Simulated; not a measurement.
# F7PNa2Au2, a composed functional: a self-consistent calculation at fixed positions

Program: an electronic-structure code (development build), plane waves with its own PAW datasets. The cell is a crystal's, with a point defect. It was generated, and needn't be a real material.

## Input

Lengths are in Å, energies in eV and positions fractional. Keys for the starting density, mixing and convergence are left out.

```yaml
crystal:
  lattice:
    - [0.060099, 5.769642, -0.018768]
    - [5.685641, 0.060099, -0.020053]
    - [2.891518, 2.932325, -5.452279]
  atoms:
    - { symbol: F, position: [0.804985, 0.277611, 0.731705] }
    - { symbol: F, position: [0.299373, 0.435368, 0.760317] }
    - { symbol: F, position: [0.445888, 0.983838, 0.737444] }
    - { symbol: F, position: [0.947369, 0.836449, 0.744663] }
    - { symbol: F, position: [0.710987, 0.582273, 0.263009] }
    - { symbol: F, position: [0.203219, 0.683849, 0.242527] }
    - { symbol: F, position: [0.003056, 0.198216, 0.26823] }
    - { symbol: P, position: [0.56015, 0.056063, 0.276312] }
    - { symbol: Na, position: [0.262603, 0.270601, 0.482468] }
    - { symbol: Na, position: [0.775058, 0.781032, 0.465342] }
    - { symbol: Au, position: [0.477774, 0.993609, 0.994834] }
    - { symbol: Au, position: [0.995358, 0.454465, 0.021274] }
kpoints:
  mp_grid: { grid: [4, 4, 4], shift: [0.5, 0.0, 0.5] }
magnetization:
  spin_polarized: false
scf:
  occupations: { method: fermi_dirac }
  lower_state_search: "off"
hamiltonian:
  pseudopotentials: { kind: paw }
  xc:
    exchange: { pbe: { weight: 1.0, kappa: 1.299, mu: 0.2541 } }
    correlation: lyp
basis:
  ecutwfc: 420
```

## Result

- Free energy: -35856.7058 eV per cell, -2988.0588 eV per atom (its zero depends on the PAW datasets)
- Energy extrapolated to zero smearing: -35856.6281 eV per cell
- Valence electrons: 110
- k-points at the start of the run: 32
- Spin: not polarised

Electrons near each atom are the smooth valence density's integral over a sphere (radii in Å: F 0.96, P 1.39, Na 1.40, Au 1.40). The spheres may overlap, only waves up to 11 Å⁻¹ are summed, and the values aren't ionic charges.

| Atom | Electrons |
|---|---|
| F 1 | 6.67 |
| F 2 | 6.71 |
| F 3 | 6.77 |
| F 4 | 6.62 |
| F 5 | 6.64 |
| F 6 | 6.73 |
| F 7 | 6.91 |
| P 8 | 4.31 |
| Na 9 | 8.40 |
| Na 10 | 8.50 |
| Au 11 | 18.27 |
| Au 12 | 18.40 |

Long-wave Fourier components of the smooth valence density, as its integral over the cell times exp(-iG·r), in electrons:

| h k l | d, Å | Re | Im |
|---|---|---|---|
| 0 0 1 | 5.433 | 13.5 | -1.09 |
| 1 0 1 | 5.109 | 1.55 | -9.47 |
| 1 0 0 | 5.082 | 4.48 | -0.57 |
| 0 1 1 | 5.051 | 3.86 | 5.79 |
| 0 1 0 | 5.023 | 0.96 | -4.69 |
| 1 1 1 | 4.092 | -25.3 | -7.71 |
| 1 -1 0 | 4.007 | -18.6 | 5.10 |
| 1 1 2 | 3.284 | -41.0 | -5.66 |
| 1 1 0 | 3.254 | -33.7 | -2.04 |
| 1 -1 -1 | 3.225 | -38.8 | 3.60 |
| 1 -1 1 | 3.224 | -34.4 | -0.78 |
| 1 0 2 | 3.076 | -5.18 | -5.39 |
| 0 1 2 | 3.064 | 1.15 | -0.38 |
| 1 0 -1 | 3.059 | -2.40 | 3.02 |

This state isn't known to be the ground state.
